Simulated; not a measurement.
# La2Fe2P2O2, a composed functional: a self-consistent calculation at fixed positions

Program: an electronic-structure code (development build), plane waves with its own PAW datasets. The cell is a known structure type with other elements put in, then strained and with its atoms displaced. It was generated, and needn't be a real material.

## Input

Lengths are in Å, energies in eV and positions fractional. Keys for the starting density, mixing and convergence are left out.

```yaml
crystal:
  lattice:
    - [4.033167, -0.029374, -8.8e-05]
    - [-0.029374, 3.998507, -0.006012]
    - [-0.000191, -0.013022, 8.708301]
  atoms:
    - { symbol: La, position: [0.266425, 0.261721, 0.140198] }
    - { symbol: La, position: [0.80005, 0.665315, 0.830498] }
    - { symbol: Fe, position: [0.784004, 0.246307, 0.495433] }
    - { symbol: Fe, position: [0.182327, 0.730882, 0.515725] }
    - { symbol: P, position: [0.253477, 0.279821, 0.675949] }
    - { symbol: P, position: [0.795983, 0.72166, 0.336113] }
    - { symbol: O, position: [0.731745, 0.255798, 0.024832] }
    - { symbol: O, position: [0.192422, 0.760505, 0.000146] }
kpoints:
  mp_grid: { grid: [5, 5, 2], shift: [0.0, 0.0, 0.5] }
magnetization:
  spin_polarized: false
scf:
  occupations: { method: fermi_dirac }
  lower_state_search: "off"
hamiltonian:
  pseudopotentials: { kind: paw }
  xc: { exchange: pbe, correlation: lyp }
basis:
  ecutwfc: 420
```

## Result

- Free energy: -24108.0970 eV per cell, -3013.5121 eV per atom (its zero depends on the PAW datasets)
- Energy extrapolated to zero smearing: -24108.0025 eV per cell
- Valence electrons: 76
- k-points at the start of the run: 25
- Spin: not polarised

Electrons near each atom are the smooth valence density's integral over a sphere (radii in Å: La 1.40, Fe 1.40, P 1.39, O 0.95). The spheres may overlap, only waves up to 11 Å⁻¹ are summed, and the values aren't ionic charges.

| Atom | Electrons |
|---|---|
| La 1 | 8.42 |
| La 2 | 8.35 |
| Fe 3 | 15.62 |
| Fe 4 | 15.78 |
| P 5 | 4.68 |
| P 6 | 4.62 |
| O 7 | 5.74 |
| O 8 | 5.72 |

Long-wave Fourier components of the smooth valence density, as its integral over the cell times exp(-iG·r), in electrons:

| h k l | d, Å | Re | Im |
|---|---|---|---|
| 0 0 1 | 8.708 | -12.4 | 1.29 |
| 0 0 2 | 4.354 | 29.2 | -4.23 |
| 1 0 0 | 4.033 | 11.6 | 0.77 |
| 0 1 0 | 3.998 | -5.71 | -0.92 |
| 1 0 -1 | 3.660 | -4.65 | -3.49 |
| 1 0 1 | 3.659 | -8.57 | 0.05 |
| 0 1 -1 | 3.638 | 6.49 | 1.12 |
| 0 1 1 | 3.629 | -5.92 | -3.43 |
| 1 0 -2 | 2.959 | 18.6 | -1.19 |
| 1 0 2 | 2.959 | -3.85 | 1.32 |
| 0 1 -2 | 2.949 | 8.71 | 0.22 |
| 0 1 2 | 2.941 | -7.55 | -1.89 |
| 0 0 3 | 2.903 | -17.2 | -2.18 |
| 1 -1 0 | 2.860 | -20.6 | -6.63 |

This state isn't known to be the ground state.
